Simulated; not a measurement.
# F7AsMn4, PBE with spin-orbit coupling: a self-consistent calculation at fixed positions

Program: an electronic-structure code (development build), plane waves with its own PAW datasets. The cell is a crystal's, with a point defect. It was generated, and needn't be a real material.

## Input

Lengths are in Å, energies in eV and positions fractional. Keys for the starting density, mixing and convergence are left out.

```yaml
crystal:
  lattice:
    - [5.258632, -0.018598, -0.032782]
    - [-0.018598, 5.237966, 0.007385]
    - [-0.03364, 0.007579, 5.334092]
  atoms:
    - { symbol: F, position: [0.181084, 0.200512, 0.637008] }
    - { symbol: F, position: [0.197778, 0.745744, 0.378508] }
    - { symbol: F, position: [0.80184, 0.83476, 0.639558] }
    - { symbol: As, position: [0.804313, 0.216979, 0.357828] }
    - { symbol: Mn, position: [0.999876, 0.970326, 0.966622] }
    - { symbol: Mn, position: [0.50355, 0.986582, 0.455532] }
    - { symbol: Mn, position: [0.004136, 0.491604, 0.505626] }
    - { symbol: Mn, position: [0.516342, 0.484886, 0.009445] }
    - { symbol: F, position: [0.322016, 0.266656, 0.292723] }
    - { symbol: F, position: [0.265106, 0.710959, 0.720017] }
    - { symbol: F, position: [0.648536, 0.698163, 0.288514] }
    - { symbol: F, position: [0.721804, 0.305356, 0.727576] }
kpoints:
  mp_grid: { grid: [4, 4, 4], shift: [0.5, 0.0, 0.0] }
magnetization:
  noncollinear: true
  spin_orbit: true
scf:
  occupations: { method: gaussian, width: 0.2081 }
hamiltonian:
  pseudopotentials: { kind: paw_fr }
  xc: pbe
total_charge: 1
basis:
  ecutwfc: 420
```

## Result

- Free energy: -26105.0986 eV per cell, -2175.4249 eV per atom (its zero depends on the PAW datasets)
- Energy extrapolated to zero smearing: -26104.7668 eV per cell
- Valence electrons: 123
- k-points at the start of the run: 32
- Spin: spinor wavefunctions, with every site's spin moment under 0.01 μB

Electrons near each atom are the smooth valence density's integral over a sphere (radii in Å: F 0.96, As 1.40, Mn 1.40). The spheres may overlap, only waves up to 11 Å⁻¹ are summed, and the values aren't ionic charges.

| Atom | Electrons |
|---|---|
| F 1 | 6.70 |
| F 2 | 6.75 |
| F 3 | 6.69 |
| As 4 | 14.98 |
| Mn 5 | 13.73 |
| Mn 6 | 15.07 |
| Mn 7 | 15.51 |
| Mn 8 | 14.01 |
| F 9 | 6.68 |
| F 10 | 6.67 |
| F 11 | 6.71 |
| F 12 | 6.69 |

Long-wave Fourier components of the smooth valence density, as its integral over the cell times exp(-iG·r), in electrons:

| h k l | d, Å | Re | Im |
|---|---|---|---|
| 0 0 1 | 5.334 | -26.4 | -5.73 |
| 1 0 0 | 5.258 | 2.85 | 6.93 |
| 0 1 0 | 5.238 | 1.02 | -5.31 |
| 1 0 -1 | 3.768 | -9.48 | -11.0 |
| 0 1 1 | 3.742 | -8.10 | 4.16 |
| 0 1 -1 | 3.732 | 1.76 | 3.18 |
| 1 -1 0 | 3.724 | -3.68 | 2.78 |
| 1 0 1 | 3.721 | -1.38 | 9.16 |
| 1 1 0 | 3.698 | 11.6 | 0.21 |
| 1 -1 -1 | 3.069 | 39.0 | -12.0 |
| 1 1 -1 | 3.049 | 38.0 | -2.76 |
| 1 -1 1 | 3.038 | 44.6 | -5.97 |
| 1 1 1 | 3.029 | 33.6 | 7.21 |
| 0 0 2 | 2.667 | 14.0 | 13.1 |

A later search on this cell and these settings reached a state 787 meV per atom lower, so the state above isn't the ground state.
